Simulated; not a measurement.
# Sr2Br2Bi2S4, a composed functional: a self-consistent calculation at fixed positions

Program: an electronic-structure code (development build), plane waves with its own PAW datasets. The cell is a known structure type with other elements put in, at an estimated volume. It was generated, and needn't be a real material.

## Input

Lengths are in Å, energies in eV and positions fractional. Keys for the starting density, mixing and convergence are left out.

```yaml
crystal:
  lattice:
    - [4.314968, 0.0, 0.0]
    - [0.0, 4.314968, 0.0]
    - [0.0, 0.0, 14.613133]
  atoms:
    - { symbol: Sr, position: [0.25, 0.25, 0.1025] }
    - { symbol: Sr, position: [0.75, 0.75, 0.8975] }
    - { symbol: Br, position: [0.75, 0.25, 0.0] }
    - { symbol: Br, position: [0.25, 0.75, 0.0] }
    - { symbol: Bi, position: [0.25, 0.25, 0.6286] }
    - { symbol: Bi, position: [0.75, 0.75, 0.3714] }
    - { symbol: S, position: [0.25, 0.25, 0.379] }
    - { symbol: S, position: [0.75, 0.75, 0.621] }
    - { symbol: S, position: [0.25, 0.25, 0.811] }
    - { symbol: S, position: [0.75, 0.75, 0.189] }
kpoints:
  mp_grid: { grid: [4, 4, 2], shift: [0.5, 0.5, 0.0] }
magnetization:
  spin_polarized: false
scf:
  occupations: { method: methfessel_paxton, width: 0.2567 }
  lower_state_search: "off"
hamiltonian:
  pseudopotentials: { kind: paw }
  xc: { exchange: { rpw86: 0.38, b88: 0.62 }, correlation: pbe }
basis:
  ecutwfc: 420
```

## Result

- Free energy: -41298.7240 eV per cell, -4129.8724 eV per atom (its zero depends on the PAW datasets)
- Energy extrapolated to zero smearing: -41298.7254 eV per cell
- Valence electrons: 88
- k-points at the start of the run: 6
- Spin: not polarised

Electrons near each atom are the smooth valence density's integral over a sphere (radii in Å: Sr 1.40, Br 1.40, Bi 1.40, S 1.32). The spheres may overlap, only waves up to 11 Å⁻¹ are summed, and the values aren't ionic charges.

| Atom | Electrons |
|---|---|
| Sr 1 | 8.32 |
| Sr 2 | 8.32 |
| Br 3 | 6.53 |
| Br 4 | 6.53 |
| Bi 5 | 12.51 |
| Bi 6 | 12.51 |
| S 7 | 5.12 |
| S 8 | 5.12 |
| S 9 | 5.22 |
| S 10 | 5.22 |

Long-wave Fourier components of the smooth valence density, as its integral over the cell times exp(-iG·r), in electrons:

| h k l | d, Å | Re | Im |
|---|---|---|---|
| 0 0 1 | 14.613 | 4.74 | 0.00 |
| 0 0 2 | 7.307 | 8.42 | 0.00 |
| 0 0 3 | 4.871 | 19.5 | 0.00 |
| 0 1 1 | 4.138 | 9.12 | 0.00 |
| 0 1 -1 | 4.138 | -9.12 | 0.00 |
| 1 0 1 | 4.138 | 9.12 | 0.00 |
| 1 0 -1 | 4.138 | -9.12 | 0.00 |
| 0 1 2 | 3.715 | -17.9 | 0.00 |
| 0 1 -2 | 3.715 | 17.9 | 0.00 |
| 1 0 2 | 3.715 | -17.9 | 0.00 |
| 1 0 -2 | 3.715 | 17.9 | 0.00 |
| 0 0 4 | 3.653 | -26.7 | 0.00 |
| 0 1 3 | 3.230 | -5.46 | 0.00 |
| 0 1 -3 | 3.230 | 5.46 | 0.00 |

This state isn't known to be the ground state.
